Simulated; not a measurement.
# B2Ir3Er, a composed functional: a self-consistent calculation at fixed positions

Program: an electronic-structure code (development build), plane waves with its own PAW datasets. The cell is strained, with displaced atoms. It was generated, and needn't be a real material.

## Input

Lengths are in Å, energies in eV and positions fractional. Keys for the starting density, mixing and convergence are left out.

```yaml
crystal:
  lattice:
    - [5.472268, 0.023602, -0.037306]
    - [2.715672, -4.862367, -0.013303]
    - [0.087083, 0.003821, -3.156671]
  atoms:
    - { symbol: B, position: [0.310396, 0.349072, 0.04994] }
    - { symbol: B, position: [0.644661, 0.656452, 0.00135] }
    - { symbol: Ir, position: [0.481604, 0.533182, 0.492197] }
    - { symbol: Ir, position: [0.002336, 0.492224, 0.516244] }
    - { symbol: Ir, position: [0.507166, 0.993838, 0.517812] }
    - { symbol: Er, position: [0.025974, 0.964338, 0.009986] }
kpoints:
  mp_grid: { grid: [4, 4, 6], shift: [0.0, 0.0, 0.0] }
magnetization:
  spin_polarized: false
scf:
  occupations: { method: tetrahedron }
  lower_state_search: standard
hamiltonian:
  pseudopotentials: { kind: paw }
  xc: { exchange: r2scan, correlation: pbe }
basis:
  ecutwfc: 500
```

## Result

- Free energy: -48250.8703 eV per cell, -8041.8117 eV per atom (its zero depends on the PAW datasets)
- Valence electrons: 79
- k-points at the start of the run: 52
- Spin: not polarised

Electrons near each atom are the smooth valence density's integral over a sphere (radii in Å: B 1.15, Ir 1.40, Er 1.40). The spheres may overlap, only waves up to 11 Å⁻¹ are summed, and the values aren't ionic charges.

| Atom | Electrons |
|---|---|
| B 1 | 3.06 |
| B 2 | 3.21 |
| Ir 3 | 16.42 |
| Ir 4 | 16.28 |
| Ir 5 | 16.14 |
| Er 6 | 20.00 |

Long-wave Fourier components of the smooth valence density, as its integral over the cell times exp(-iG·r), in electrons:

| h k l | d, Å | Re | Im |
|---|---|---|---|
| 0 1 0 | 4.874 | 1.89 | 6.85 |
| 1 0 0 | 4.787 | 2.27 | -4.45 |
| 1 1 0 | 4.753 | 2.62 | -0.78 |
| 0 0 1 | 3.156 | -13.4 | 0.27 |
| 1 -1 0 | 2.804 | 5.26 | -0.51 |
| 1 2 0 | 2.783 | 6.52 | 7.41 |
| 2 1 0 | 2.735 | 6.42 | -1.56 |
| 1 0 1 | 2.673 | 20.3 | -1.83 |
| 1 1 1 | 2.665 | 21.4 | -1.26 |
| 0 1 -1 | 2.652 | 20.2 | 1.34 |
| 0 1 1 | 2.647 | 20.2 | 1.23 |
| 1 0 -1 | 2.598 | 20.8 | -1.14 |
| 1 1 -1 | 2.595 | 20.3 | 4.53 |
| 0 2 0 | 2.437 | 33.1 | 3.61 |

This state isn't known to be the ground state.
